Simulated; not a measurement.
# Si2, a composed functional: a self-consistent calculation at fixed positions

Program: an electronic-structure code (development build), plane waves with its own PAW datasets. The system is an isolated atom, molecule or cluster in a periodic box.

## Input

Lengths are in Å, energies in eV and positions fractional. Keys for the starting density, mixing and convergence are left out.

```yaml
crystal:
  lattice:
    - [11.612084, 0.0, 0.0]
    - [0.0, 10.762305, 0.0]
    - [0.0, 0.0, 9.835763]
  atoms:
    - { symbol: Si, position: [0.574540809, 0.44738745, 0.492443871], spin: 1.0 }
    - { symbol: Si, position: [0.425459191, 0.55261255, 0.507556129], spin: 1.0 }
kpoints:
  mp_grid: { grid: [1, 1, 1], shift: [0.0, 0.0, 0.0] }
magnetization:
  spin_polarized: true
scf:
  occupations: { method: fermi_dirac }
hamiltonian:
  pseudopotentials: { kind: paw }
  xc: { exchange: r2scan, correlation: pbe }
basis:
  ecutwfc: 500
```

## Result

- Free energy: -1271.9199 eV per cell, -635.9599 eV per atom (its zero depends on the PAW datasets)
- Energy extrapolated to zero smearing: -1271.9128 eV per cell
- Valence electrons: 8
- k-points at the start of the run: 1 (the crystal's symmetry wasn't imposed)
- Spin: collinear
- Total spin moment of the cell: about 2.0 μB

Electrons near each atom are the smooth valence density's integral over a sphere (radii in Å: Si 1.40). The spheres may overlap, only waves up to 11 Å⁻¹ are summed, and the values aren't ionic charges. The spin moments are the program's own, from other spheres that don't overlap.

| Atom | Electrons | Spin moment, μB |
|---|---|---|
| Si 1 | 3.03 | 0.24 |
| Si 2 | 3.03 | 0.24 |

Long-wave Fourier components of the smooth valence density, as its integral over the cell times exp(-iG·r), in electrons:

| h k l | d, Å | Re | Im |
|---|---|---|---|
| 1 0 0 | 11.612 | -6.54 | 0.00 |
| 0 1 0 | 10.762 | -6.80 | 0.00 |
| 0 0 1 | 9.836 | -7.06 | 0.00 |
| 1 1 0 | 7.893 | 6.44 | 0.00 |
| 1 -1 0 | 7.893 | 4.70 | 0.00 |
| 1 0 1 | 7.505 | 5.85 | 0.00 |
| 1 0 -1 | 7.505 | 5.70 | 0.00 |
| 0 1 1 | 7.260 | 5.82 | 0.00 |
| 0 1 -1 | 7.260 | 6.20 | 0.00 |
| 1 1 1 | 6.156 | -5.59 | 0.00 |
| 1 1 -1 | 6.156 | -5.81 | 0.00 |
| 1 -1 1 | 6.156 | -4.37 | 0.00 |
| 1 -1 -1 | 6.156 | -3.93 | 0.00 |
| 2 0 0 | 5.806 | 3.40 | 0.00 |

This state isn't known to be the ground state.
